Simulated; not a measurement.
# In4S8Mn2, r2SCAN: a self-consistent calculation at fixed positions

Program: an electronic-structure code (development build), plane waves with its own PAW datasets. The cell matches entry 1538640 of the Crystallography Open Database, at 1.033 times its volume per atom.

## Input

Lengths are in Å, energies in eV and positions fractional. Keys for the starting density, mixing and convergence are left out.

```yaml
crystal:
  lattice:
    - [0.0, 5.413051, 5.413051]
    - [5.413051, 0.0, 5.413051]
    - [5.413051, 5.413051, 0.0]
  atoms:
    - { symbol: In, position: [0.625, 0.625, 0.625] }
    - { symbol: In, position: [0.125, 0.625, 0.625] }
    - { symbol: In, position: [0.625, 0.625, 0.125] }
    - { symbol: In, position: [0.625, 0.125, 0.625] }
    - { symbol: S, position: [0.38, 0.38, 0.38] }
    - { symbol: S, position: [0.39, 0.87, 0.87] }
    - { symbol: S, position: [0.38, 0.38, 0.86] }
    - { symbol: S, position: [0.87, 0.39, 0.87] }
    - { symbol: S, position: [0.86, 0.38, 0.38] }
    - { symbol: S, position: [0.87, 0.87, 0.87] }
    - { symbol: S, position: [0.38, 0.86, 0.38] }
    - { symbol: S, position: [0.87, 0.87, 0.39] }
    - { symbol: Mn, position: [0.0, 0.0, 0.0] }
    - { symbol: Mn, position: [0.25, 0.25, 0.25] }
kpoints:
  mp_grid: { grid: [3, 3, 3], shift: [0.0, 0.0, 0.0] }
magnetization:
  spin_polarized: false
scf:
  occupations: { method: cold, width: 0.016 }
  lower_state_search: "off"
hamiltonian:
  pseudopotentials: { kind: paw }
  xc: r2scan
basis:
  ecutwfc: 500
```

## Result

- Free energy: -37506.4352 eV per cell, -2679.0311 eV per atom (its zero depends on the PAW datasets)
- Energy extrapolated to zero smearing: -37506.4351 eV per cell
- Valence electrons: 130
- k-points at the start of the run: 4
- Spin: not polarised

Electrons near each atom are the smooth valence density's integral over a sphere (radii in Å: In 1.40, S 1.32, Mn 1.40). The spheres may overlap, only waves up to 11 Å⁻¹ are summed, and the values aren't ionic charges.

| Atom | Electrons |
|---|---|
| In 1 | 11.35 |
| In 2 | 11.35 |
| In 3 | 11.35 |
| In 4 | 11.35 |
| S 5 | 5.33 |
| S 6 | 5.33 |
| S 7 | 5.33 |
| S 8 | 5.33 |
| S 9 | 5.33 |
| S 10 | 5.33 |
| S 11 | 5.33 |
| S 12 | 5.33 |
| Mn 13 | 14.11 |
| Mn 14 | 14.11 |

Long-wave Fourier components of the smooth valence density, as its integral over the cell times exp(-iG·r), in electrons:

| h k l | d, Å | Re | Im |
|---|---|---|---|
| 0 0 1 | 6.250 | -3.49 | 3.49 |
| 0 1 0 | 6.250 | -3.49 | 3.49 |
| 1 0 0 | 6.250 | -3.49 | 3.49 |
| 1 1 1 | 6.250 | -3.49 | -3.49 |
| 0 1 -1 | 3.828 | 23.3 | 0.00 |
| 1 0 -1 | 3.828 | 23.3 | 0.00 |
| 1 1 2 | 3.828 | 23.3 | 0.00 |
| 1 2 1 | 3.828 | 23.3 | 0.00 |
| 1 -1 0 | 3.828 | 23.3 | 0.00 |
| 2 1 1 | 3.828 | 23.3 | 0.00 |
| 0 1 2 | 3.264 | 21.9 | 21.9 |
| 0 2 1 | 3.264 | 21.9 | 21.9 |
| 1 0 2 | 3.264 | 21.9 | 21.9 |
| 1 1 -1 | 3.264 | 21.9 | -21.9 |

This state isn't known to be the ground state.
